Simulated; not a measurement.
# Co4V2Ga2, PBE with spin-orbit coupling: a self-consistent calculation at fixed positions

Program: an electronic-structure code (development build), plane waves with its own PAW datasets. The cell is strained, with displaced atoms. It was generated, and needn't be a real material.

## Input

Lengths are in Å, energies in eV and positions fractional. Keys for the starting density, mixing and convergence are left out.

```yaml
crystal:
  lattice:
    - [-2.878308, 0.032531, 2.88489]
    - [2.680632, 0.006901, 2.687214]
    - [-0.02563, 5.579848, 0.039433]
  atoms:
    - { symbol: Co, position: [0.985114, 0.456344, 0.230188] }
    - { symbol: Co, position: [0.528954, 0.01074, 0.735682] }
    - { symbol: Co, position: [0.979256, 0.492261, 0.770465] }
    - { symbol: Co, position: [0.511607, 0.939306, 0.287615] }
    - { symbol: V, position: [0.027193, 0.985305, 0.479362] }
    - { symbol: V, position: [0.457132, 0.4644, 0.002826] }
    - { symbol: Ga, position: [0.993865, 0.024829, 0.970317] }
    - { symbol: Ga, position: [0.542494, 0.484928, 0.476329] }
kpoints:
  mp_grid: { grid: [5, 5, 3], shift: [0.5, 0.5, 0.0] }
magnetization:
  noncollinear: true
  spin_orbit: true
scf:
  occupations: { method: methfessel_paxton, width: 0.0919 }
hamiltonian:
  pseudopotentials: { kind: paw_fr }
  xc: pbe
basis:
  ecutwfc: 420
```

## Result

- Free energy: -33895.9508 eV per cell, -4236.9938 eV per atom (its zero depends on the PAW datasets)
- Energy extrapolated to zero smearing: -33895.9501 eV per cell
- Valence electrons: 120
- k-points at the start of the run: 38
- Spin: spinor wavefunctions, with every site's spin moment under 0.01 μB

Electrons near each atom are the smooth valence density's integral over a sphere (radii in Å: Co 1.39, V 1.40, Ga 1.40). The spheres may overlap, only waves up to 11 Å⁻¹ are summed, and the values aren't ionic charges.

| Atom | Electrons |
|---|---|
| Co 1 | 17.55 |
| Co 2 | 17.36 |
| Co 3 | 17.46 |
| Co 4 | 17.65 |
| V 5 | 12.83 |
| V 6 | 12.79 |
| Ga 7 | 13.14 |
| Ga 8 | 13.22 |

Long-wave Fourier components of the smooth valence density, as the integral over the cell of the density times exp(-iG·r), in electrons:

| h k l | d, Å | Re | Im |
|---|---|---|---|
| 0 0 1 | 5.579 | -1.09 | -0.86 |
| 1 0 0 | 4.075 | 0.67 | 5.67 |
| 0 1 0 | 3.796 | -0.38 | -4.04 |
| 1 0 1 | 3.316 | 7.01 | -1.11 |
| 1 0 -1 | 3.265 | 10.7 | -5.04 |
| 0 1 1 | 3.143 | -2.98 | -2.01 |
| 0 1 -1 | 3.133 | -8.84 | -7.70 |
| 0 0 2 | 2.790 | -14.3 | 11.1 |
| 1 1 0 | 2.781 | -14.6 | -6.67 |
| 1 -1 0 | 2.774 | -14.8 | 4.86 |
| 1 1 1 | 2.502 | -8.31 | 2.46 |
| 1 -1 1 | 2.492 | 6.75 | 3.29 |
| 1 -1 -1 | 2.476 | -4.38 | 7.50 |
| 1 1 -1 | 2.475 | 8.26 | 5.88 |

A later search on this cell and these settings reached a state 3.6 meV per atom lower, so the state above isn't the ground state.
